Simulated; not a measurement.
# MnTaBa2O6, PBE +U: a self-consistent calculation at fixed positions

Program: an electronic-structure code (development build), plane waves with its own PAW datasets. The cell is a known structure type with other elements put in, at an estimated volume. It was generated, and needn't be a real material.

## Input

Lengths are in Å, energies in eV and positions fractional. Keys for the starting density, mixing and convergence are left out.

```yaml
crystal:
  lattice:
    - [0.0, 3.99919121, 3.99919121]
    - [3.99919121, 0.0, 3.99919121]
    - [3.99919121, 3.99919121, 0.0]
  atoms:
    - { symbol: Mn, position: [0.0, 0.0, 0.0], spin: 4.0 }
    - { symbol: Ta, position: [0.5, 0.5, 0.5] }
    - { symbol: Ba, position: [0.25, 0.25, 0.25] }
    - { symbol: Ba, position: [0.75, 0.75, 0.75] }
    - { symbol: O, position: [0.748800307, 0.251199693, 0.251199693] }
    - { symbol: O, position: [0.251199693, 0.748800307, 0.748800307] }
    - { symbol: O, position: [0.251199693, 0.748800307, 0.251199693] }
    - { symbol: O, position: [0.748800307, 0.251199693, 0.748800307] }
    - { symbol: O, position: [0.251199693, 0.251199693, 0.748800307] }
    - { symbol: O, position: [0.748800307, 0.748800307, 0.251199693] }
kpoints:
  mp_grid: { grid: [4, 4, 4], shift: [0.0, 0.0, 0.0] }
magnetization:
  spin_polarized: true
scf:
  occupations: { method: fermi_dirac, width: 0.0907 }
hamiltonian:
  pseudopotentials: { kind: paw }
  xc: pbe
  hubbard:
    projectors: all-electron-ortho-atomic
    sites: [{ species: Mn, l: d, u_eff: 4.4 }]
basis:
  ecutwfc: 420
```

## Result

- Free energy: -29144.3666 eV per cell, -2914.4367 eV per atom (its zero depends on the PAW datasets)
- Energy extrapolated to zero smearing: -29144.3469 eV per cell
- Valence electrons: 84
- k-points at the start of the run: 36 (the crystal's symmetry wasn't imposed)
- Spin: collinear
- Total spin moment of the cell: about 4.0 μB

Electrons near each atom are the smooth valence density's integral over a sphere (radii in Å: Mn 1.40, Ta 1.40, Ba 1.40, O 0.95). The spheres may overlap, only waves up to 11 Å⁻¹ are summed, and the values aren't ionic charges. The spin moments are the program's own, from other spheres that don't overlap.

| Atom | Electrons | Spin moment, μB |
|---|---|---|
| Mn 1 | 14.89 | 3.53 |
| Ta 2 | 11.97 | 0.03 |
| Ba 3 | 7.46 | 0.00 |
| Ba 4 | 7.46 | 0.00 |
| O 5 | 5.75 | -0.04 |
| O 6 | 5.75 | -0.04 |
| O 7 | 5.76 | 0.01 |
| O 8 | 5.76 | 0.01 |
| O 9 | 5.75 | -0.04 |
| O 10 | 5.75 | -0.04 |

Eigenvalues of the Hubbard occupation matrices (spin up; spin down):

- Mn 1 3d: 0.63 0.90 0.99 0.99 0.99; 0.06 0.06 0.07 0.17 0.18

Long-wave Fourier components of the smooth valence density, as its integral over the cell times exp(-iG·r), in electrons:

| h k l | d, Å | Re | Im |
|---|---|---|---|
| 0 0 1 | 4.618 | 2.90 | 0.00 |
| 0 1 0 | 4.618 | 2.90 | 0.00 |
| 1 0 0 | 4.618 | 2.90 | 0.00 |
| 1 1 1 | 4.618 | 2.90 | 0.00 |
| 0 1 1 | 3.999 | 20.0 | 0.00 |
| 1 0 1 | 3.999 | 19.9 | 0.00 |
| 1 1 0 | 3.999 | 20.0 | 0.00 |
| 0 1 -1 | 2.828 | 13.3 | 0.00 |
| 1 0 -1 | 2.828 | 13.3 | 0.00 |
| 1 1 2 | 2.828 | 13.3 | 0.00 |
| 1 2 1 | 2.828 | 13.3 | 0.00 |
| 1 -1 0 | 2.828 | 13.3 | 0.00 |
| 2 1 1 | 2.828 | 13.3 | 0.00 |
| 1 1 -1 | 2.412 | 4.08 | 0.00 |

This state isn't known to be the ground state.
